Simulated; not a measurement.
# Sb2Pd2, r2SCAN0: a self-consistent calculation at fixed positions

Program: an electronic-structure code (development build), plane waves with its own PAW datasets. The cell matches entry 1539483 of the Crystallography Open Database, at 0.998 times its volume per atom.

## Input

Lengths are in Å, energies in eV and positions fractional. Keys for the starting density, mixing and convergence are left out.

```yaml
crystal:
  lattice:
    - [4.0372281, 0.0, 0.0]
    - [-2.01861405, 3.49633947, 0.0]
    - [0.0, 0.0, 5.51621265]
  atoms:
    - { symbol: Sb, position: [0.3333, 0.6667, 0.25] }
    - { symbol: Sb, position: [0.6666, 0.3333, 0.75] }
    - { symbol: Pd, position: [0.0, 0.0, 0.0], spin: 1.0 }
    - { symbol: Pd, position: [0.0, 0.0, 0.5], spin: -1.0 }
kpoints:
  mp_grid: { grid: [3, 3, 2], shift: [0, 0, 0] }
magnetization:
  spin_polarized: true
scf:
  occupations: { method: fermi_dirac }
hamiltonian:
  pseudopotentials: { kind: paw }
  xc: r2scan0
basis:
  ecutwfc: 500
```

## Result

The hybrid ran on the mesh above. Its free energy and density were then corrected to a 5×5×3 mesh, by adding the change that an r2SCAN run showed between the two meshes.

- Free energy: -26969.2776 eV per cell, -6742.3194 eV per atom (its zero depends on the PAW datasets)
- Valence electrons: 66
- k-points at the start of the run: 8
- Spin: collinear
- Total spin moment of the cell: about 0.1 μB

Electrons near each atom are the smooth valence density's integral over a sphere (radii in Å: Sb 1.40, Pd 1.40). The spheres may overlap, only waves up to 11 Å⁻¹ are summed, and the values aren't ionic charges. The spin moments are the program's own, from other spheres that don't overlap.

| Atom | Electrons | Spin moment, μB |
|---|---|---|
| Sb 1 | 13.16 | 0.01 |
| Sb 2 | 13.16 | 0.01 |
| Pd 3 | 17.61 | 0.03 |
| Pd 4 | 17.61 | 0.03 |

Long-wave Fourier components of the smooth valence density, as its integral over the cell times exp(-iG·r), in electrons:

| h k l | d, Å | Re | Im |
|---|---|---|---|
| 1 0 0 | 3.496 | 16.1 | 0.00 |
| 1 -1 0 | 3.496 | 16.1 | 0.00 |
| 0 1 0 | 3.496 | 16.1 | 0.00 |
| 1 0 1 | 2.953 | -15.1 | 0.00 |
| 1 0 -1 | 2.953 | 15.1 | 0.00 |
| 1 -1 1 | 2.953 | 15.1 | 0.00 |
| 1 -1 -1 | 2.953 | -15.1 | 0.00 |
| 0 1 1 | 2.953 | 15.1 | 0.00 |
| 0 1 -1 | 2.953 | -15.1 | 0.00 |
| 0 0 2 | 2.758 | 5.38 | 0.00 |
| 1 0 2 | 2.165 | 23.0 | 0.00 |
| 1 0 -2 | 2.165 | 23.0 | 0.00 |
| 1 -1 2 | 2.165 | 23.0 | 0.00 |
| 1 -1 -2 | 2.165 | 23.0 | 0.00 |

This state isn't known to be the ground state.
